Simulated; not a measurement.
# CaTl2Cl6, Hartree-Fock: a self-consistent calculation at fixed positions

Program: an electronic-structure code (development build), plane waves with its own PAW datasets. The cell is a known structure type with other elements put in, at an estimated volume. It was generated, and needn't be a real material.

## Input

Lengths are in Å, energies in eV and positions fractional. Keys for the starting density, mixing and convergence are left out.

```yaml
crystal:
  lattice:
    - [0.0, 4.989138, 4.989138]
    - [4.989138, 0.0, 4.989138]
    - [4.989138, 4.989138, 0.0]
  atoms:
    - { symbol: Ca, position: [0.0, 0.0, 0.0] }
    - { symbol: Tl, position: [0.25, 0.25, 0.25] }
    - { symbol: Tl, position: [0.75, 0.75, 0.75] }
    - { symbol: Cl, position: [0.765, 0.235, 0.235] }
    - { symbol: Cl, position: [0.235, 0.765, 0.235] }
    - { symbol: Cl, position: [0.235, 0.765, 0.765] }
    - { symbol: Cl, position: [0.765, 0.235, 0.765] }
    - { symbol: Cl, position: [0.235, 0.235, 0.765] }
    - { symbol: Cl, position: [0.765, 0.765, 0.235] }
kpoints:
  mp_grid: { grid: [2, 2, 2], shift: [0, 0, 0] }
magnetization:
  spin_polarized: false
scf:
  occupations: { method: fermi_dirac }
hamiltonian:
  pseudopotentials: { kind: paw }
  xc: hf
basis:
  ecutwfc: 420
```

## Result

The hybrid ran on the mesh above. Its free energy and density were then corrected to a 3×3×3 mesh, by adding the change that a PBE run showed between the two meshes.

- Free energy: -30813.3719 eV per cell, -3423.7080 eV per atom (its zero depends on the PAW datasets)
- Valence electrons: 78
- k-points at the start of the run: 3
- Spin: not polarised

Electrons near each atom are the smooth valence density's integral over a sphere (radii in Å: Ca 1.40, Tl 1.40, Cl 1.28). The spheres may overlap, only waves up to 11 Å⁻¹ are summed, and the values aren't ionic charges.

| Atom | Electrons |
|---|---|
| Ca 1 | 9.27 |
| Tl 2 | 10.75 |
| Tl 3 | 10.75 |
| Cl 4 | 6.27 |
| Cl 5 | 6.27 |
| Cl 6 | 6.27 |
| Cl 7 | 6.27 |
| Cl 8 | 6.27 |
| Cl 9 | 6.27 |

Long-wave Fourier components of the smooth valence density, as its integral over the cell times exp(-iG·r), in electrons:

| h k l | d, Å | Re | Im |
|---|---|---|---|
| 0 0 1 | 5.761 | 11.4 | 0.00 |
| 0 1 0 | 5.761 | 11.4 | 0.00 |
| 1 0 0 | 5.761 | 11.4 | 0.00 |
| 1 1 1 | 5.761 | 11.4 | 0.00 |
| 0 1 1 | 4.989 | -0.20 | 0.00 |
| 1 0 1 | 4.989 | -0.20 | 0.00 |
| 1 1 0 | 4.989 | -0.20 | 0.00 |
| 0 1 -1 | 3.528 | 13.8 | 0.00 |
| 1 0 -1 | 3.528 | 13.8 | 0.00 |
| 1 1 2 | 3.528 | 13.8 | 0.00 |
| 1 2 1 | 3.528 | 13.8 | 0.00 |
| 1 -1 0 | 3.528 | 13.8 | 0.00 |
| 2 1 1 | 3.528 | 13.8 | 0.00 |
| 0 1 2 | 3.009 | 5.01 | 0.00 |

This state isn't known to be the ground state.
